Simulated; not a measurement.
# B, r2SCAN: a self-consistent calculation at fixed positions

Program: an electronic-structure code (development build), plane waves with its own PAW datasets. The system is an isolated atom, molecule or cluster in a periodic box.

## Input

Lengths are in Å, energies in eV and positions fractional. Keys for the starting density, mixing and convergence are left out.

```yaml
crystal:
  lattice:
    - [8.339083, 0.0, 0.0]
    - [0.0, 8.339083, 0.0]
    - [0.0, 0.0, 8.339083]
  atoms:
    - { symbol: B, position: [0.5, 0.5, 0.5], spin: 0.07 }
kpoints:
  mp_grid: { grid: [1, 1, 1], shift: [0.0, 0.0, 0.0] }
magnetization:
  spin_polarized: true
scf:
  occupations: { method: gaussian, width: 0.0337 }
hamiltonian:
  pseudopotentials: { kind: paw }
  xc: r2scan
basis:
  ecutwfc: 500
```

## Result

- Free energy: -150.3618 eV per cell, -150.3618 eV per atom (its zero depends on the PAW datasets)
- Valence electrons: 3
- Spin: collinear
- Total spin moment of the cell: about 1.0 μB

Electrons near each atom are the smooth valence density's integral over a sphere (radii in Å: B 1.15). The spheres may overlap, only waves up to 11 Å⁻¹ are summed, and the values aren't ionic charges. The spin moments are the program's own, from other spheres that don't overlap.

| Atom | Electrons | Spin moment, μB |
|---|---|---|
| B 1 | 1.89 | 1.00 |

Long-wave Fourier components of the smooth valence density, as its integral over the cell times exp(-iG·r), in electrons:

| h k l | d, Å | Re | Im |
|---|---|---|---|
| 0 0 1 | 8.339 | -2.62 | 0.00 |
| 0 1 0 | 8.339 | -2.62 | 0.00 |
| 1 0 0 | 8.339 | -2.64 | 0.00 |
| 0 1 1 | 5.897 | 2.40 | 0.00 |
| 0 1 -1 | 5.897 | 2.19 | 0.00 |
| 1 0 1 | 5.897 | 2.40 | 0.00 |
| 1 0 -1 | 5.897 | 2.22 | 0.00 |
| 1 1 0 | 5.897 | 2.22 | 0.00 |
| 1 -1 0 | 5.897 | 2.40 | 0.00 |
| 1 1 1 | 4.815 | -2.12 | 0.00 |
| 1 1 -1 | 4.815 | -1.79 | 0.00 |
| 1 -1 1 | 4.815 | -2.09 | 0.00 |
| 1 -1 -1 | 4.815 | -2.12 | 0.00 |
| 0 0 2 | 4.170 | 1.78 | 0.00 |

This state isn't known to be the ground state.
